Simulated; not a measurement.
# Hf8O16, r2SCAN +U: a self-consistent calculation at fixed positions

Program: an electronic-structure code (development build), plane waves with its own PAW datasets. The cell is a crystal's, with a point defect. It was generated, and needn't be a real material.

## Input

Lengths are in Å, energies in eV and positions fractional. Keys for the starting density, mixing and convergence are left out.

```yaml
crystal:
  lattice:
    - [0.0, 5.12826337, 5.12826337]
    - [5.12826337, 0.0, 5.12826337]
    - [5.12826337, 5.12826337, 0.0]
  atoms:
    - { symbol: Hf, position: [0.00534718, 0.00534718, 0.00534718] }
    - { symbol: Hf, position: [0.00534718, 0.00534718, 0.483958461] }
    - { symbol: Hf, position: [0.00534718, 0.483958461, 0.00534718] }
    - { symbol: Hf, position: [0.0, 0.5, 0.5] }
    - { symbol: Hf, position: [0.483958461, 0.00534718, 0.00534718] }
    - { symbol: Hf, position: [0.5, 0.0, 0.5] }
    - { symbol: Hf, position: [0.5, 0.5, 0.0] }
    - { symbol: Hf, position: [0.5, 0.5, 0.5] }
    - { symbol: O, position: [0.125, 0.125, 0.125] }
    - { symbol: O, position: [0.125, 0.125, 0.625] }
    - { symbol: O, position: [0.125, 0.625, 0.125] }
    - { symbol: O, position: [0.125, 0.625, 0.625] }
    - { symbol: O, position: [0.625, 0.125, 0.125] }
    - { symbol: O, position: [0.625, 0.125, 0.625] }
    - { symbol: O, position: [0.625, 0.625, 0.125] }
    - { symbol: O, position: [0.625, 0.625, 0.625] }
    - { symbol: O, position: [0.375, 0.375, 0.375] }
    - { symbol: O, position: [0.375, 0.375, 0.875] }
    - { symbol: O, position: [0.375, 0.875, 0.375] }
    - { symbol: O, position: [0.375, 0.875, 0.875] }
    - { symbol: O, position: [0.875, 0.375, 0.375] }
    - { symbol: O, position: [0.875, 0.375, 0.875] }
    - { symbol: O, position: [0.875, 0.875, 0.375] }
    - { symbol: O, position: [0.875, 0.875, 0.875], spin: 1.0 }
kpoints:
  mp_grid: { grid: [3, 3, 3], shift: [0.0, 0.0, 0.0] }
magnetization:
  spin_polarized: true
scf:
  occupations: { method: gaussian, width: 0.0166 }
hamiltonian:
  pseudopotentials: { kind: paw }
  xc: r2scan
  hubbard:
    projectors: all-electron-ortho-atomic
    sites: [{ species: O, l: p, u_eff: 7.01 }]
basis:
  ecutwfc: 500
total_charge: 1
```

## Result

- Free energy: -134980.1338 eV per cell, -5624.1722 eV per atom (its zero depends on the PAW datasets)
- Energy extrapolated to zero smearing: -134980.1338 eV per cell
- Valence electrons: 303
- k-points at the start of the run: 14 (the crystal's symmetry wasn't imposed)
- Spin: collinear

Electrons near each atom are the smooth valence density's integral over a sphere (radii in Å: Hf 1.40, O 0.95). The spheres may overlap, only waves up to 11 Å⁻¹ are summed, and the values aren't ionic charges. The spin moments are the program's own, from other spheres that don't overlap.

| Atom | Electrons | Spin moment, μB |
|---|---|---|
| Hf 1 | 23.80 | 0.00 |
| Hf 2 | 23.80 | 0.00 |
| Hf 3 | 23.80 | 0.00 |
| Hf 4 | 23.76 | 0.00 |
| Hf 5 | 23.80 | 0.00 |
| Hf 6 | 23.76 | 0.00 |
| Hf 7 | 23.76 | 0.00 |
| Hf 8 | 23.76 | 0.00 |
| O 9 | 6.00 | 0.01 |
| O 10 | 5.90 | 0.00 |
| O 11 | 5.90 | 0.00 |
| O 12 | 5.89 | 0.07 |
| O 13 | 5.89 | 0.07 |
| O 14 | 5.90 | 0.00 |
| O 15 | 5.90 | 0.00 |
| O 16 | 5.91 | 0.00 |
| O 17 | 5.91 | 0.01 |
| O 18 | 5.93 | 0.00 |
| O 19 | 5.93 | 0.00 |
| O 20 | 5.92 | 0.00 |
| O 21 | 5.92 | 0.00 |
| O 22 | 5.93 | 0.00 |
| O 23 | 5.93 | 0.00 |
| O 24 | 5.60 | 0.82 |

Long-wave Fourier components of the smooth valence density, as its integral over the cell times exp(-iG·r), in electrons:

| h k l | d, Å | Re | Im |
|---|---|---|---|
| 0 0 1 | 5.922 | -0.14 | -4.66 |
| 0 1 0 | 5.922 | -0.14 | -4.66 |
| 1 0 0 | 5.922 | -0.14 | -4.66 |
| 1 1 1 | 5.922 | 0.14 | -4.66 |
| 0 1 1 | 5.128 | 0.00 | -5.92 |
| 1 0 1 | 5.128 | 0.00 | -6.06 |
| 1 1 0 | 5.128 | 0.00 | -6.06 |
| 0 1 -1 | 3.626 | -0.07 | 0.00 |
| 1 0 -1 | 3.626 | 0.09 | 0.00 |
| 1 1 2 | 3.626 | -0.09 | 0.00 |
| 1 2 1 | 3.626 | -0.09 | 0.00 |
| 1 -1 0 | 3.626 | 0.09 | 0.00 |
| 2 1 1 | 3.626 | 0.07 | 0.00 |
| 1 2 2 | 3.092 | -0.26 | 1.30 |

This state isn't known to be the ground state.
